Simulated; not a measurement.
# O6CoReSr2, PBE: a self-consistent calculation at fixed positions

Program: an electronic-structure code (development build), plane waves with its own PAW datasets. The cell is strained, with displaced atoms. It was generated, and needn't be a real material.

## Input

Lengths are in Å, energies in eV and positions fractional. Keys for the starting density, mixing and convergence are left out.

```yaml
crystal:
  lattice:
    - [-0.003913, 5.549751, -0.010798]
    - [5.592973, -0.003913, -0.005038]
    - [2.79813, 2.780636, -3.991832]
  atoms:
    - { symbol: O, position: [0.215032, 0.290369, 0.027026] }
    - { symbol: O, position: [0.278681, 0.772852, 0.008112] }
    - { symbol: O, position: [0.763972, 0.70036, 0.986854] }
    - { symbol: O, position: [0.701883, 0.222056, 0.004926] }
    - { symbol: Co, position: [0.000332, 0.002634, 0.008511] }
    - { symbol: Re, position: [0.495878, 0.501931, 0.002635] }
    - { symbol: Sr, position: [0.772198, 0.241965, 0.492171] }
    - { symbol: Sr, position: [0.267816, 0.764976, 0.473477] }
    - { symbol: O, position: [0.250857, 0.26977, 0.46777] }
    - { symbol: O, position: [0.762578, 0.758508, 0.499367] }
kpoints:
  mp_grid: { grid: [4, 4, 5], shift: [0.5, 0.0, 0.5] }
magnetization:
  spin_polarized: false
scf:
  occupations: { method: fermi_dirac }
  lower_state_search: "off"
hamiltonian:
  pseudopotentials: { kind: paw }
  xc: pbe
basis:
  ecutwfc: 420
```

## Result

- Free energy: -26491.8238 eV per cell, -2649.1824 eV per atom (its zero depends on the PAW datasets)
- Energy extrapolated to zero smearing: -26491.7123 eV per cell
- Valence electrons: 88
- k-points at the start of the run: 40
- Spin: not polarised

Electrons near each atom are the smooth valence density's integral over a sphere (radii in Å: O 0.95, Co 1.39, Re 1.40, Sr 1.40). The spheres may overlap, only waves up to 11 Å⁻¹ are summed, and the values aren't ionic charges.

| Atom | Electrons |
|---|---|
| O 1 | 5.78 |
| O 2 | 5.73 |
| O 3 | 5.79 |
| O 4 | 5.73 |
| Co 5 | 16.77 |
| Re 6 | 15.04 |
| Sr 7 | 8.08 |
| Sr 8 | 8.06 |
| O 9 | 5.77 |
| O 10 | 5.71 |

Long-wave Fourier components of the smooth valence density, as its integral over the cell times exp(-iG·r), in electrons:

| h k l | d, Å | Re | Im |
|---|---|---|---|
| 0 1 1 | 4.582 | 0.25 | -0.75 |
| 0 1 0 | 4.574 | 2.94 | -0.15 |
| 1 0 1 | 4.562 | -1.24 | -1.08 |
| 1 0 0 | 4.546 | 3.29 | -0.39 |
| 0 0 1 | 3.984 | 22.3 | -4.18 |
| 1 -1 0 | 3.942 | 21.2 | 2.23 |
| 1 1 1 | 3.937 | 21.6 | -1.00 |
| 1 1 2 | 2.806 | 19.4 | -1.82 |
| 1 -1 1 | 2.804 | 19.2 | -1.65 |
| 1 -1 -1 | 2.800 | 17.9 | -0.23 |
| 0 2 1 | 2.796 | 21.7 | -1.46 |
| 1 1 0 | 2.795 | 18.7 | -0.44 |
| 2 0 1 | 2.775 | 20.2 | -2.84 |
| 0 1 2 | 2.401 | 3.27 | -0.85 |

This state isn't known to be the ground state.
